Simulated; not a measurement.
# Ce2H2Ge2Ag2, PBE: a self-consistent calculation at fixed positions

Program: an electronic-structure code (development build), plane waves with its own PAW datasets. The cell is a known structure type with other elements put in, at an estimated volume. It was generated, and needn't be a real material.

## Input

Lengths are in Å, energies in eV and positions fractional. Keys for the starting density, mixing and convergence are left out.

```yaml
crystal:
  lattice:
    - [4.1671131, 0.0, 0.0]
    - [0.0, 4.1671131, 0.0]
    - [0.0, 0.0, 7.97837059]
  atoms:
    - { symbol: Ce, position: [0.25, 0.25, 0.6709] }
    - { symbol: Ce, position: [0.75, 0.75, 0.3291] }
    - { symbol: H, position: [0.25, 0.75, 0.5] }
    - { symbol: H, position: [0.75, 0.25, 0.5] }
    - { symbol: Ge, position: [0.25, 0.25, 0.1643] }
    - { symbol: Ge, position: [0.75, 0.75, 0.8357] }
    - { symbol: Ag, position: [0.75, 0.25, 0.0] }
    - { symbol: Ag, position: [0.25, 0.75, 0.0] }
kpoints:
  mp_grid: { grid: [4, 4, 3], shift: [0.5, 0.5, 0.5] }
magnetization:
  spin_polarized: true
scf:
  occupations: { method: gaussian, width: 0.1705 }
hamiltonian:
  pseudopotentials: { kind: paw }
  xc: pbe
basis:
  ecutwfc: 420
```

## Result

- Free energy: -36956.6764 eV per cell, -4619.5845 eV per atom (its zero depends on the PAW datasets)
- Energy extrapolated to zero smearing: -36956.5786 eV per cell
- Valence electrons: 92
- k-points at the start of the run: 24 (the crystal's symmetry wasn't imposed)
- Spin: collinear
- Total spin moment of the cell: about 0.0 μB

Electrons near each atom are the smooth valence density's integral over a sphere (radii in Å: Ce 1.40, H 0.66, Ge 1.40, Ag 1.40). The spheres may overlap, only waves up to 11 Å⁻¹ are summed, and the values aren't ionic charges. The spin moments are the program's own, from other spheres that don't overlap.

| Atom | Electrons | Spin moment, μB |
|---|---|---|
| Ce 1 | 9.26 | -0.62 |
| Ce 2 | 9.26 | 0.62 |
| H 3 | 0.65 | 0.00 |
| H 4 | 0.65 | 0.00 |
| Ge 5 | 13.25 | -0.01 |
| Ge 6 | 13.25 | 0.01 |
| Ag 7 | 18.52 | 0.00 |
| Ag 8 | 18.52 | 0.00 |

Long-wave Fourier components of the smooth valence density, as its integral over the cell times exp(-iG·r), in electrons:

| h k l | d, Å | Re | Im |
|---|---|---|---|
| 0 0 1 | 7.978 | 37.4 | 0.00 |
| 0 0 2 | 3.989 | 13.3 | 0.00 |
| 0 1 1 | 3.694 | -7.77 | 0.00 |
| 0 1 -1 | 3.694 | 7.77 | 0.00 |
| 1 0 1 | 3.694 | -7.77 | 0.00 |
| 1 0 -1 | 3.694 | 7.77 | 0.00 |
| 1 1 0 | 2.947 | -1.59 | 0.00 |
| 1 -1 0 | 2.947 | 1.59 | 0.00 |
| 0 1 2 | 2.882 | -23.7 | 0.00 |
| 0 1 -2 | 2.882 | 23.7 | 0.00 |
| 1 0 2 | 2.882 | -23.7 | 0.00 |
| 1 0 -2 | 2.882 | 23.7 | 0.00 |
| 1 1 1 | 2.764 | 16.6 | 0.00 |
| 1 1 -1 | 2.764 | 16.6 | 0.00 |

This state isn't known to be the ground state. An open f shell has many self-consistent states, and a run often ends in a higher one.
